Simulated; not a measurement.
# NiBaTb2O5, r2SCAN: a self-consistent calculation at fixed positions

Program: an electronic-structure code (development build), plane waves with its own PAW datasets. The cell is strained, with displaced atoms. It was generated, and needn't be a real material.

## Input

Lengths are in Å, energies in eV and positions fractional. Keys for the starting density, mixing and convergence are left out.

```yaml
crystal:
  lattice:
    - [-0.14044, 5.858756, -0.040416]
    - [3.911056, -0.091601, 0.009947]
    - [1.870312, 2.923321, -5.602615]
  atoms:
    - { symbol: Ni, position: [0.502178, 0.508614, 0.999825] }
    - { symbol: Ba, position: [0.994555, 0.990736, 0.004926] }
    - { symbol: Tb, position: [0.692357, 0.210118, 0.60598] }
    - { symbol: Tb, position: [0.303544, 0.80583, 0.408116] }
    - { symbol: O, position: [0.087355, 0.30024, 0.355372] }
    - { symbol: O, position: [0.561948, 0.335157, 0.349729] }
    - { symbol: O, position: [0.921485, 0.655874, 0.647809] }
    - { symbol: O, position: [0.439398, 0.669252, 0.650198] }
    - { symbol: O, position: [0.509834, 0.999071, 0.992727] }
kpoints:
  mp_grid: { grid: [4, 5, 3], shift: [0.5, 0.0, 0.5] }
magnetization:
  spin_polarized: false
scf:
  occupations: { method: fermi_dirac }
hamiltonian:
  pseudopotentials: { kind: paw }
  xc: r2scan
basis:
  ecutwfc: 500
```

## Result

- Free energy: -34565.0830 eV per cell, -3840.5648 eV per atom (its zero depends on the PAW datasets)
- Energy extrapolated to zero smearing: -34565.0006 eV per cell
- Valence electrons: 96
- k-points at the start of the run: 30
- Spin: not polarised

Electrons near each atom are the smooth valence density's integral over a sphere (radii in Å: Ni 1.38, Ba 1.40, Tb 1.40, O 0.95). The spheres may overlap, only waves up to 11 Å⁻¹ are summed, and the values aren't ionic charges.

| Atom | Electrons |
|---|---|
| Ni 1 | 17.59 |
| Ba 2 | 7.30 |
| Tb 3 | 17.17 |
| Tb 4 | 17.23 |
| O 5 | 5.68 |
| O 6 | 5.70 |
| O 7 | 5.71 |
| O 8 | 5.72 |
| O 9 | 5.79 |

Long-wave Fourier components of the smooth valence density, as its integral over the cell times exp(-iG·r), in electrons:

| h k l | d, Å | Re | Im |
|---|---|---|---|
| 0 0 1 | 5.587 | -10.6 | 1.25 |
| 1 0 1 | 5.215 | -24.4 | 0.94 |
| 1 0 0 | 5.156 | -26.4 | 0.43 |
| 0 1 0 | 3.694 | -6.65 | 0.14 |
| 0 1 1 | 3.683 | -5.39 | -0.14 |
| 1 -1 0 | 3.323 | -9.60 | -0.84 |
| 1 1 1 | 3.181 | -10.4 | 1.36 |
| 1 0 2 | 3.162 | 5.64 | -1.62 |
| 1 0 -1 | 3.123 | 5.93 | 2.08 |
| 2 0 1 | 2.927 | 25.8 | -0.34 |
| 1 -1 1 | 2.871 | 29.6 | -0.43 |
| 1 -1 -1 | 2.841 | 28.4 | 4.11 |
| 0 0 2 | 2.793 | 22.3 | -0.31 |
| 1 1 2 | 2.769 | 28.9 | -2.44 |

This state isn't known to be the ground state.
